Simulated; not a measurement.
# SbK2O6Nd, r2SCAN: a self-consistent calculation at fixed positions

Program: an electronic-structure code (development build), plane waves with its own PAW datasets. The cell is a known structure type with other elements put in, at an estimated volume. It was generated, and needn't be a real material.

## Input

Lengths are in Å, energies in eV and positions fractional. Keys for the starting density, mixing and convergence are left out.

```yaml
crystal:
  lattice:
    - [0.0, 4.278986, 4.278986]
    - [4.278986, 0.0, 4.278986]
    - [4.278986, 4.278986, 0.0]
  atoms:
    - { symbol: Sb, position: [0.0, 0.0, 0.0] }
    - { symbol: K, position: [0.25, 0.25, 0.25] }
    - { symbol: K, position: [0.75, 0.75, 0.75] }
    - { symbol: O, position: [0.765, 0.235, 0.235] }
    - { symbol: O, position: [0.235, 0.765, 0.235] }
    - { symbol: O, position: [0.235, 0.765, 0.765] }
    - { symbol: O, position: [0.765, 0.235, 0.765] }
    - { symbol: O, position: [0.235, 0.235, 0.765] }
    - { symbol: O, position: [0.765, 0.765, 0.235] }
    - { symbol: Nd, position: [0.5, 0.5, 0.5] }
kpoints:
  mp_grid: { grid: [4, 4, 4], shift: [0.0, 0.0, 0.0] }
magnetization:
  spin_polarized: false
scf:
  occupations: { method: fermi_dirac }
  lower_state_search: standard
hamiltonian:
  pseudopotentials: { kind: paw }
  xc: r2scan
basis:
  ecutwfc: 500
```

## Result

- Free energy: -20343.9490 eV per cell, -2034.3949 eV per atom (its zero depends on the PAW datasets)
- Energy extrapolated to zero smearing: -20343.8353 eV per cell
- Valence electrons: 83
- k-points at the start of the run: 8
- Spin: not polarised

Electrons near each atom are the smooth valence density's integral over a sphere (radii in Å: Sb 1.40, K 1.40, O 0.95, Nd 1.40). The spheres may overlap, only waves up to 11 Å⁻¹ are summed, and the values aren't ionic charges.

| Atom | Electrons |
|---|---|
| Sb 1 | 13.67 |
| K 2 | 7.84 |
| K 3 | 7.84 |
| O 4 | 5.66 |
| O 5 | 5.66 |
| O 6 | 5.66 |
| O 7 | 5.66 |
| O 8 | 5.66 |
| O 9 | 5.66 |
| Nd 10 | 11.54 |

Long-wave Fourier components of the smooth valence density, as its integral over the cell times exp(-iG·r), in electrons:

| h k l | d, Å | Re | Im |
|---|---|---|---|
| 0 0 1 | 4.941 | 4.74 | 0.00 |
| 0 1 0 | 4.941 | 4.74 | 0.00 |
| 1 0 0 | 4.941 | 4.74 | 0.00 |
| 1 1 1 | 4.941 | 4.74 | 0.00 |
| 0 1 1 | 4.279 | 17.7 | 0.00 |
| 1 0 1 | 4.279 | 17.7 | 0.00 |
| 1 1 0 | 4.279 | 17.7 | 0.00 |
| 0 1 -1 | 3.026 | 16.5 | 0.00 |
| 1 0 -1 | 3.026 | 16.5 | 0.00 |
| 1 1 2 | 3.026 | 16.5 | 0.00 |
| 1 2 1 | 3.026 | 16.5 | 0.00 |
| 1 -1 0 | 3.026 | 16.5 | 0.00 |
| 2 1 1 | 3.026 | 16.5 | 0.00 |
| 0 1 2 | 2.580 | 1.77 | 0.00 |

This state isn't known to be the ground state.
